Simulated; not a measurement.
# F6NaYCs2, Hartree-Fock: a self-consistent calculation at fixed positions

Program: an electronic-structure code (development build), plane waves with its own PAW datasets. The cell is a known structure type with other elements put in, then strained and with its atoms displaced. It was generated, and needn't be a real material.

## Input

Lengths are in Å, energies in eV and positions fractional. Keys for the starting density, mixing and convergence are left out.

```yaml
crystal:
  lattice:
    - [0.211565, 4.643473, 4.688708]
    - [4.753829, 0.252176, 4.648097]
    - [4.670787, 4.51982, 0.335218]
  atoms:
    - { symbol: F, position: [0.760738, 0.23731, 0.244937] }
    - { symbol: F, position: [0.240638, 0.750976, 0.25177] }
    - { symbol: F, position: [0.242399, 0.755897, 0.751316] }
    - { symbol: F, position: [0.758697, 0.240265, 0.757779] }
    - { symbol: F, position: [0.241404, 0.248809, 0.760447] }
    - { symbol: F, position: [0.752706, 0.754987, 0.234195] }
    - { symbol: Na, position: [0.4944, 0.512407, 0.500699] }
    - { symbol: "Y", position: [0.989428, 0.007708, 0.991837] }
    - { symbol: Cs, position: [0.244478, 0.243243, 0.260945] }
    - { symbol: Cs, position: [0.753681, 0.760606, 0.743863] }
kpoints:
  mp_grid: { grid: [2, 2, 3], shift: [0, 0, 0] }
magnetization:
  spin_polarized: false
scf:
  occupations: { method: fermi_dirac }
hamiltonian:
  pseudopotentials: { kind: paw }
  xc: hf
basis:
  ecutwfc: 420
```

## Result

The hybrid ran on the mesh above. Its free energy and density were then corrected to a 4×4×4 mesh, by adding the change that a PBE run showed between the two meshes.

- Free energy: -21309.8589 eV per cell, -2130.9859 eV per atom (its zero depends on the PAW datasets)
- Valence electrons: 80
- k-points at the start of the run: 8
- Spin: not polarised

Electrons near each atom are the smooth valence density's integral over a sphere (radii in Å: F 0.96, Na 1.40, Y 1.40, Cs 1.40). The spheres may overlap, only waves up to 11 Å⁻¹ are summed, and the values aren't ionic charges.

| Atom | Electrons |
|---|---|
| F 1 | 6.84 |
| F 2 | 6.83 |
| F 3 | 6.84 |
| F 4 | 6.87 |
| F 5 | 6.83 |
| F 6 | 6.84 |
| Na 7 | 8.37 |
| Y 8 | 8.79 |
| Cs 9 | 6.69 |
| Cs 10 | 6.69 |

Long-wave Fourier components of the smooth valence density, as its integral over the cell times exp(-iG·r), in electrons:

| h k l | d, Å | Re | Im |
|---|---|---|---|
| 1 1 1 | 5.527 | 0.20 | 0.87 |
| 1 0 0 | 5.200 | 2.31 | 0.20 |
| 0 1 0 | 5.125 | 2.08 | 0.28 |
| 0 0 1 | 5.004 | 0.87 | 0.42 |
| 0 1 1 | 4.598 | 17.3 | -0.72 |
| 1 1 0 | 4.482 | 17.3 | 0.32 |
| 1 0 1 | 4.443 | 17.3 | 2.02 |
| 1 2 1 | 3.316 | 7.92 | -1.33 |
| 2 1 1 | 3.294 | 7.86 | 0.22 |
| 1 1 2 | 3.235 | 7.53 | 0.48 |
| 1 -1 0 | 3.157 | 7.36 | 2.53 |
| 1 0 -1 | 3.113 | 7.20 | 1.09 |
| 0 1 -1 | 3.033 | 6.77 | -1.22 |
| 1 2 2 | 2.850 | -3.23 | 1.10 |

This state isn't known to be the ground state.
